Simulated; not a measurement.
# S8Dy4Cu4Se, PBE: a self-consistent calculation at fixed positions

Program: an electronic-structure code (development build), plane waves with its own PAW datasets. The cell is a crystal's, with a point defect. It was generated, and needn't be a real material.

## Input

Lengths are in Å, energies in eV and positions fractional. Keys for the starting density, mixing and convergence are left out.

```yaml
crystal:
  lattice:
    - [13.74861, 0.103175, 0.01865]
    - [0.030584, 4.052518, -0.028373]
    - [0.008716, -0.044733, 6.448804]
  atoms:
    - { symbol: S, position: [0.299791, 0.246472, 0.237249] }
    - { symbol: S, position: [0.194312, 0.756366, 0.709931] }
    - { symbol: S, position: [0.793549, 0.259042, 0.247977] }
    - { symbol: S, position: [0.705346, 0.756068, 0.734225] }
    - { symbol: S, position: [0.470332, 0.196771, 0.773238] }
    - { symbol: S, position: [0.004536, 0.756249, 0.277772] }
    - { symbol: S, position: [0.969064, 0.237604, 0.7527] }
    - { symbol: S, position: [0.546465, 0.797877, 0.200214] }
    - { symbol: Dy, position: [0.139381, 0.196762, 0.495776] }
    - { symbol: Dy, position: [0.362234, 0.701875, 0.032579] }
    - { symbol: Dy, position: [0.619054, 0.294908, 0.014326] }
    - { symbol: Dy, position: [0.867126, 0.732408, 0.544141] }
    - { symbol: Cu, position: [0.460255, 0.292533, 0.381858] }
    - { symbol: Cu, position: [0.045531, 0.724659, 0.881819] }
    - { symbol: Cu, position: [0.958972, 0.255642, 0.06257] }
    - { symbol: Cu, position: [0.561703, 0.777691, 0.591327] }
    - { symbol: Se, position: [0.684648, 0.27925, 0.511883] }
kpoints:
  mp_grid: { grid: [2, 5, 3], shift: [0.0, 0.5, 0.0] }
magnetization:
  spin_polarized: false
scf:
  occupations: { method: fermi_dirac }
  lower_state_search: "off"
hamiltonian:
  pseudopotentials: { kind: paw }
  xc: pbe
basis:
  ecutwfc: 420
```

## Result

- Free energy: -81608.9022 eV per cell, -4800.5237 eV per atom (its zero depends on the PAW datasets)
- Energy extrapolated to zero smearing: -81607.3418 eV per cell
- Valence electrons: 220
- k-points at the start of the run: 16
- Spin: not polarised

Electrons near each atom are the smooth valence density's integral over a sphere (radii in Å: S 1.32, Dy 1.40, Cu 1.40, Se 1.40). The spheres may overlap, only waves up to 11 Å⁻¹ are summed, and the values aren't ionic charges.

| Atom | Electrons |
|---|---|
| S 1 | 5.49 |
| S 2 | 5.48 |
| S 3 | 5.38 |
| S 4 | 5.57 |
| S 5 | 5.37 |
| S 6 | 5.39 |
| S 7 | 5.70 |
| S 8 | 5.50 |
| Dy 9 | 17.94 |
| Dy 10 | 17.93 |
| Dy 11 | 18.04 |
| Dy 12 | 18.00 |
| Cu 13 | 18.32 |
| Cu 14 | 18.53 |
| Cu 15 | 18.79 |
| Cu 16 | 18.63 |
| Se 17 | 15.12 |

Long-wave Fourier components of the smooth valence density, as its integral over the cell times exp(-iG·r), in electrons:

| h k l | d, Å | Re | Im |
|---|---|---|---|
| 1 0 0 | 13.747 | -6.59 | 15.8 |
| 2 0 0 | 6.874 | 44.8 | -15.1 |
| 0 0 1 | 6.448 | -12.5 | 3.23 |
| 1 0 1 | 5.844 | 4.01 | -0.70 |
| 1 0 -1 | 5.832 | 17.7 | -27.9 |
| 2 0 1 | 4.710 | 40.1 | 15.8 |
| 2 0 -1 | 4.696 | -6.00 | 14.7 |
| 3 0 0 | 4.582 | 14.6 | 6.44 |
| 0 1 0 | 4.052 | -9.30 | -11.5 |
| 1 1 0 | 3.903 | 13.3 | 3.89 |
| 1 -1 0 | 3.871 | -2.35 | -11.8 |
| 3 0 1 | 3.740 | 61.2 | 4.09 |
| 3 0 -1 | 3.730 | 67.2 | 4.94 |
| 2 1 0 | 3.514 | -17.1 | -4.62 |

This state isn't known to be the ground state.
